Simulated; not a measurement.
# F4V2, r2SCAN +U: a self-consistent calculation at fixed positions

Program: an electronic-structure code (development build), plane waves with its own PAW datasets. The cell matches entry 1536149 of the Crystallography Open Database, at 1.010 times its volume per atom.

## Input

Lengths are in Å, energies in eV and positions fractional. Keys for the starting density, mixing and convergence are left out.

```yaml
crystal:
  lattice:
    - [4.81878188, 0.0, 0.0]
    - [0.0, 4.81878188, 0.0]
    - [0.0, 0.0, 3.24562969]
  atoms:
    - { symbol: F, position: [0.305, 0.305, 0.0] }
    - { symbol: F, position: [0.195, 0.805, 0.5] }
    - { symbol: F, position: [0.695, 0.695, 0.0] }
    - { symbol: F, position: [0.805, 0.195, 0.5] }
    - { symbol: V, position: [0.0, 0.0, 0.0] }
    - { symbol: V, position: [0.5, 0.5, 0.5] }
kpoints:
  mp_grid: { grid: [4, 4, 6], shift: [0.0, 0.0, 0.0] }
magnetization:
  spin_polarized: true
scf:
  occupations: { method: tetrahedron }
hamiltonian:
  pseudopotentials: { kind: paw }
  xc: r2scan
  hubbard:
    projectors: all-electron-ortho-atomic
    sites: [{ species: V, l: d, u_eff: 4.94 }]
basis:
  ecutwfc: 500
```

## Result

- Free energy: -9077.6435 eV per cell, -1512.9406 eV per atom (its zero depends on the PAW datasets)
- Valence electrons: 54
- k-points at the start of the run: 24
- Spin: collinear
- Total spin moment of the cell: about 6.0 μB

Electrons near each atom are the smooth valence density's integral over a sphere (radii in Å: F 0.96, V 1.40). The spheres may overlap, only waves up to 11 Å⁻¹ are summed, and the values aren't ionic charges. The spin moments are the program's own, from other spheres that don't overlap.

| Atom | Electrons | Spin moment, μB |
|---|---|---|
| F 1 | 6.80 | 0.02 |
| F 2 | 6.80 | 0.02 |
| F 3 | 6.80 | 0.02 |
| F 4 | 6.80 | 0.02 |
| V 5 | 12.14 | 2.31 |
| V 6 | 12.14 | 2.31 |

Long-wave Fourier components of the smooth valence density, as its integral over the cell times exp(-iG·r), in electrons:

| h k l | d, Å | Re | Im |
|---|---|---|---|
| 1 1 0 | 3.407 | 20.7 | 0.00 |
| 1 -1 0 | 3.407 | 20.7 | 0.00 |
| 0 1 1 | 2.692 | 8.48 | 0.00 |
| 0 1 -1 | 2.692 | 8.48 | 0.00 |
| 1 0 1 | 2.692 | 8.48 | 0.00 |
| 1 0 -1 | 2.692 | 8.48 | 0.00 |
| 0 2 0 | 2.409 | -0.53 | 0.00 |
| 2 0 0 | 2.409 | -0.53 | 0.00 |
| 1 1 1 | 2.350 | -16.6 | 0.00 |
| 1 1 -1 | 2.350 | -16.6 | 0.00 |
| 1 -1 1 | 2.350 | 16.6 | 0.00 |
| 1 -1 -1 | 2.350 | 16.6 | 0.00 |
| 1 2 0 | 2.155 | 10.4 | 0.00 |
| 1 -2 0 | 2.155 | -10.4 | 0.00 |

This state isn't known to be the ground state.
